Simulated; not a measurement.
# Zr4P8, a composed functional: a self-consistent calculation at fixed positions

Program: an electronic-structure code (development build), plane waves with its own PAW datasets. The cell is strained, with displaced atoms. It was generated, and needn't be a real material.

## Input

Lengths are in Å, energies in eV and positions fractional. Keys for the starting density, mixing and convergence are left out.

```yaml
crystal:
  lattice:
    - [6.299205, -0.041735, -0.0019]
    - [-0.022564, 3.419927, 0.000184]
    - [-0.002558, 0.000458, 8.489841]
  atoms:
    - { symbol: Zr, position: [0.273228, 0.210384, 0.161811] }
    - { symbol: Zr, position: [0.241869, 0.785171, 0.676586] }
    - { symbol: Zr, position: [0.788351, 0.259247, 0.329734] }
    - { symbol: Zr, position: [0.736172, 0.747027, 0.851857] }
    - { symbol: P, position: [0.92139, 0.175316, 0.642295] }
    - { symbol: P, position: [0.618035, 0.705214, 0.122558] }
    - { symbol: P, position: [0.421179, 0.219521, 0.856534] }
    - { symbol: P, position: [0.088696, 0.753869, 0.341699] }
    - { symbol: P, position: [0.905605, 0.233984, 0.007522] }
    - { symbol: P, position: [0.638604, 0.734351, 0.530453] }
    - { symbol: P, position: [0.384671, 0.206135, 0.448867] }
    - { symbol: P, position: [0.098411, 0.74006, 0.96156] }
kpoints:
  mp_grid: { grid: [3, 5, 2], shift: [0.5, 0.0, 0.0] }
magnetization:
  spin_polarized: false
scf:
  occupations: { method: fermi_dirac }
  lower_state_search: "off"
hamiltonian:
  pseudopotentials: { kind: paw }
  xc: { exchange: { pbe: 0.42, rpbe: 0.58 }, correlation: lda }
basis:
  ecutwfc: 420
```

## Result

- Free energy: -23117.4210 eV per cell, -1926.4517 eV per atom (its zero depends on the PAW datasets)
- Energy extrapolated to zero smearing: -23117.3830 eV per cell
- Valence electrons: 88
- k-points at the start of the run: 16
- Spin: not polarised

Electrons near each atom are the smooth valence density's integral over a sphere (radii in Å: Zr 1.40, P 1.39). The spheres may overlap, only waves up to 11 Å⁻¹ are summed, and the values aren't ionic charges.

| Atom | Electrons |
|---|---|
| Zr 1 | 10.39 |
| Zr 2 | 10.40 |
| Zr 3 | 10.38 |
| Zr 4 | 10.70 |
| P 5 | 4.85 |
| P 6 | 4.91 |
| P 7 | 4.94 |
| P 8 | 4.94 |
| P 9 | 5.50 |
| P 10 | 4.87 |
| P 11 | 4.87 |
| P 12 | 5.40 |

Long-wave Fourier components of the smooth valence density, as its integral over the cell times exp(-iG·r), in electrons:

| h k l | d, Å | Re | Im |
|---|---|---|---|
| 0 0 1 | 8.490 | 3.07 | 0.11 |
| 1 0 0 | 6.299 | 2.01 | 0.72 |
| 1 0 -1 | 5.060 | 0.08 | 1.49 |
| 1 0 1 | 5.057 | 0.91 | -0.08 |
| 0 0 2 | 4.245 | -7.11 | 2.48 |
| 1 0 -2 | 3.521 | 16.4 | 1.65 |
| 1 0 2 | 3.519 | -17.5 | 3.99 |
| 0 1 0 | 3.420 | 4.14 | 0.38 |
| 0 1 1 | 3.172 | -17.6 | 2.26 |
| 0 1 -1 | 3.172 | 16.2 | -0.42 |
| 2 0 0 | 3.149 | -19.5 | 2.51 |
| 1 -1 0 | 3.022 | 1.41 | -3.51 |
| 1 1 0 | 2.989 | -0.46 | -3.95 |
| 2 0 -1 | 2.953 | -1.87 | -1.31 |

This state isn't known to be the ground state.
